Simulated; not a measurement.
# Be4Sr4Li4, r2SCAN: a self-consistent calculation at fixed positions

Program: an electronic-structure code (development build), plane waves with its own PAW datasets. The cell is a known structure type with other elements put in, then strained and with its atoms displaced. It was generated, and needn't be a real material.

## Input

Lengths are in Å, energies in eV and positions fractional. Keys for the starting density, mixing and convergence are left out.

```yaml
crystal:
  lattice:
    - [7.16929, 0.005768, -0.013842]
    - [0.003407, 4.20125, 0.018763]
    - [-0.014556, 0.033408, 7.542052]
  atoms:
    - { symbol: Be, position: [0.280289, 0.223123, 0.407397] }
    - { symbol: Be, position: [0.211363, 0.694984, 0.926029] }
    - { symbol: Be, position: [0.751898, 0.212336, 0.083304] }
    - { symbol: Be, position: [0.712459, 0.717807, 0.590798] }
    - { symbol: Sr, position: [0.023239, 0.278956, 0.712419] }
    - { symbol: Sr, position: [0.490215, 0.721032, 0.202024] }
    - { symbol: Sr, position: [0.576141, 0.319572, 0.829664] }
    - { symbol: Sr, position: [0.010732, 0.705575, 0.30776] }
    - { symbol: Li, position: [0.130726, 0.270007, 0.044718] }
    - { symbol: Li, position: [0.318304, 0.748893, 0.58279] }
    - { symbol: Li, position: [0.658436, 0.264888, 0.469747] }
    - { symbol: Li, position: [0.814393, 0.736512, 0.88906] }
kpoints:
  mp_grid: { grid: [3, 4, 3], shift: [0.5, 0.5, 0.5] }
magnetization:
  spin_polarized: false
scf:
  occupations: { method: cold, width: 0.0131 }
  lower_state_search: "off"
hamiltonian:
  pseudopotentials: { kind: paw }
  xc: r2scan
basis:
  ecutwfc: 500
```

## Result

- Free energy: -15404.8240 eV per cell, -1283.7353 eV per atom (its zero depends on the PAW datasets)
- Energy extrapolated to zero smearing: -15404.8239 eV per cell
- Valence electrons: 60
- k-points at the start of the run: 18
- Spin: not polarised

Electrons near each atom are the smooth valence density's integral over a sphere (radii in Å: Be 1.31, Sr 1.40, Li 1.40). The spheres may overlap, only waves up to 11 Å⁻¹ are summed, and the values aren't ionic charges.

| Atom | Electrons |
|---|---|
| Be 1 | 1.60 |
| Be 2 | 1.64 |
| Be 3 | 1.74 |
| Be 4 | 1.73 |
| Sr 5 | 8.20 |
| Sr 6 | 8.16 |
| Sr 7 | 8.31 |
| Sr 8 | 8.13 |
| Li 9 | 2.97 |
| Li 10 | 2.84 |
| Li 11 | 2.93 |
| Li 12 | 3.05 |

Long-wave Fourier components of the smooth valence density, as its integral over the cell times exp(-iG·r), in electrons:

| h k l | d, Å | Re | Im |
|---|---|---|---|
| 0 0 1 | 7.542 | 1.44 | 1.40 |
| 1 0 0 | 7.169 | 0.83 | 1.97 |
| 1 0 -1 | 5.206 | -0.73 | 0.31 |
| 1 0 1 | 5.186 | -7.70 | 3.39 |
| 0 1 0 | 4.201 | -7.68 | 0.35 |
| 0 0 2 | 3.771 | -10.4 | 2.57 |
| 0 1 1 | 3.684 | 14.4 | -2.76 |
| 0 1 -1 | 3.656 | -16.1 | -0.57 |
| 1 1 0 | 3.627 | 2.76 | -1.93 |
| 1 -1 0 | 3.622 | -2.03 | 0.52 |
| 2 0 0 | 3.585 | 12.5 | -7.59 |
| 1 0 -2 | 3.343 | 2.65 | -1.10 |
| 1 0 2 | 3.332 | -6.24 | 0.36 |
| 1 -1 -1 | 3.277 | 3.85 | 0.29 |

This state isn't known to be the ground state.
